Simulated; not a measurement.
# S8Tl4Au2B2, PBE: a self-consistent calculation at fixed positions

Program: an electronic-structure code (development build), plane waves with its own PAW datasets. The cell is a known structure type with other elements put in, then strained and with its atoms displaced. It was generated, and needn't be a real material.

## Input

Lengths are in Å, energies in eV and positions fractional. Keys for the starting density, mixing and convergence are left out.

```yaml
crystal:
  lattice:
    - [5.921552, 0.1332, 0.110575]
    - [0.13753, 6.647866, -0.110654]
    - [-0.407406, -0.164887, 8.562514]
  atoms:
    - { symbol: S, position: [0.892816, 0.489406, 0.21104] }
    - { symbol: S, position: [0.103707, 0.0174, 0.773668] }
    - { symbol: S, position: [0.109671, 0.55472, 0.77566] }
    - { symbol: S, position: [0.873483, 0.001961, 0.235885] }
    - { symbol: Tl, position: [0.435599, 0.234943, 0.159736] }
    - { symbol: Tl, position: [0.583073, 0.755072, 0.839233] }
    - { symbol: S, position: [0.286456, 0.254729, 0.493762] }
    - { symbol: S, position: [0.691514, 0.741588, 0.497788] }
    - { symbol: Au, position: [0.009957, 0.479729, 0.004764] }
    - { symbol: Au, position: [0.983697, 0.012717, 0.990111] }
    - { symbol: B, position: [0.307513, 0.219973, 0.753215] }
    - { symbol: B, position: [0.732683, 0.722976, 0.263563] }
    - { symbol: Tl, position: [0.798844, 0.259676, 0.538554] }
    - { symbol: Tl, position: [0.208271, 0.798985, 0.450455] }
    - { symbol: S, position: [0.555047, 0.219151, 0.845222] }
    - { symbol: S, position: [0.453664, 0.753099, 0.153848] }
kpoints:
  mp_grid: { grid: [3, 3, 2], shift: [0.0, 0.0, 0.0] }
magnetization:
  spin_polarized: false
scf:
  occupations: { method: fermi_dirac }
  lower_state_search: "off"
hamiltonian:
  pseudopotentials: { kind: paw }
  xc: pbe
basis:
  ecutwfc: 420
```

## Result

- Free energy: -79601.9083 eV per cell, -4975.1193 eV per atom (its zero depends on the PAW datasets)
- Energy extrapolated to zero smearing: -79601.7619 eV per cell
- Valence electrons: 144
- k-points at the start of the run: 10
- Spin: not polarised

Electrons near each atom are the smooth valence density's integral over a sphere (radii in Å: S 1.32, Tl 1.40, Au 1.40, B 1.15). The spheres may overlap, only waves up to 11 Å⁻¹ are summed, and the values aren't ionic charges.

| Atom | Electrons |
|---|---|
| S 1 | 6.29 |
| S 2 | 5.98 |
| S 3 | 5.41 |
| S 4 | 5.47 |
| Tl 5 | 11.17 |
| Tl 6 | 11.17 |
| S 7 | 5.13 |
| S 8 | 5.23 |
| Au 9 | 18.54 |
| Au 10 | 18.33 |
| B 11 | 3.22 |
| B 12 | 3.16 |
| Tl 13 | 11.13 |
| Tl 14 | 11.13 |
| S 15 | 5.64 |
| S 16 | 5.36 |

Long-wave Fourier components of the smooth valence density, as its integral over the cell times exp(-iG·r), in electrons:

| h k l | d, Å | Re | Im |
|---|---|---|---|
| 0 0 1 | 8.565 | 23.9 | -0.39 |
| 0 1 0 | 6.640 | 5.14 | -3.10 |
| 1 0 0 | 5.916 | 21.4 | 2.29 |
| 0 1 -1 | 5.340 | 0.00 | -4.15 |
| 0 1 1 | 5.159 | -2.70 | -1.35 |
| 1 0 -1 | 4.932 | 16.1 | 0.39 |
| 1 0 1 | 4.806 | 16.2 | 2.05 |
| 1 1 0 | 4.512 | -0.45 | -4.11 |
| 1 -1 0 | 4.328 | -2.31 | 1.66 |
| 0 0 2 | 4.282 | 23.3 | 2.62 |
| 1 1 -1 | 4.069 | -19.5 | 2.63 |
| 1 1 1 | 3.919 | -7.10 | 4.20 |
| 1 -1 1 | 3.868 | 1.30 | 8.34 |
| 1 -1 -1 | 3.858 | 16.9 | 4.88 |

This state isn't known to be the ground state.
